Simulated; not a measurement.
# NiSi3P4, BLYP: a self-consistent calculation at fixed positions

Program: an electronic-structure code (development build), plane waves with its own PAW datasets. The cell is a crystal's, with a point defect. It was generated, and needn't be a real material.

## Input

Lengths are in Å, energies in eV and positions fractional. Keys for the starting density, mixing and convergence are left out.

```yaml
crystal:
  lattice:
    - [0.03115, 5.124475, 0.009048]
    - [5.126675, 0.03115, 0.043555]
    - [2.535229, 2.568737, -5.154618]
  atoms:
    - { symbol: Ni, position: [0.004836, 0.996443, 0.0028] }
    - { symbol: Si, position: [0.484803, 0.491511, 0.003201] }
    - { symbol: P, position: [0.643407, 0.117344, 0.230335] }
    - { symbol: P, position: [0.862311, 0.881388, 0.761947] }
    - { symbol: P, position: [0.125652, 0.635862, 0.233492] }
    - { symbol: Si, position: [0.35529, 0.347716, 0.760956] }
    - { symbol: P, position: [0.248386, 0.759445, 0.498659] }
    - { symbol: Si, position: [0.747961, 0.246522, 0.487888] }
kpoints:
  mp_grid: { grid: [4, 4, 4], shift: [0.5, 0.0, 0.5] }
magnetization:
  spin_polarized: false
scf:
  occupations: { method: fermi_dirac }
  lower_state_search: "off"
hamiltonian:
  pseudopotentials: { kind: paw }
  xc: blyp
basis:
  ecutwfc: 420
```

## Result

- Free energy: -10805.4729 eV per cell, -1350.6841 eV per atom (its zero depends on the PAW datasets)
- Energy extrapolated to zero smearing: -10805.4520 eV per cell
- Valence electrons: 50
- k-points at the start of the run: 32
- Spin: not polarised

Electrons near each atom are the smooth valence density's integral over a sphere (radii in Å: Ni 1.38, Si 1.40, P 1.39). The spheres may overlap, only waves up to 11 Å⁻¹ are summed, and the values aren't ionic charges.

| Atom | Electrons |
|---|---|
| Ni 1 | 18.48 |
| Si 2 | 3.85 |
| P 3 | 5.11 |
| P 4 | 4.93 |
| P 5 | 5.07 |
| Si 6 | 3.93 |
| P 7 | 4.78 |
| Si 8 | 3.78 |

Long-wave Fourier components of the smooth valence density, as its integral over the cell times exp(-iG·r), in electrons:

| h k l | d, Å | Re | Im |
|---|---|---|---|
| 0 0 1 | 5.180 | 14.1 | -1.38 |
| 0 1 0 | 4.625 | 15.1 | 1.57 |
| 1 0 0 | 4.599 | 14.5 | -0.76 |
| 1 0 1 | 4.587 | 13.5 | 0.39 |
| 0 1 1 | 4.564 | 13.4 | -0.13 |
| 1 1 1 | 3.646 | 13.3 | -0.32 |
| 1 -1 0 | 3.602 | 11.7 | -0.41 |
| 1 1 0 | 3.002 | 17.5 | 6.55 |
| 1 -1 1 | 2.971 | 17.3 | 5.70 |
| 1 1 2 | 2.962 | 17.9 | -6.67 |
| 1 -1 -1 | 2.944 | 17.1 | -6.58 |
| 0 1 -1 | 2.887 | 12.6 | -0.62 |
| 1 0 -1 | 2.868 | 12.8 | 0.07 |
| 1 0 2 | 2.859 | 11.7 | -2.04 |

This state isn't known to be the ground state.
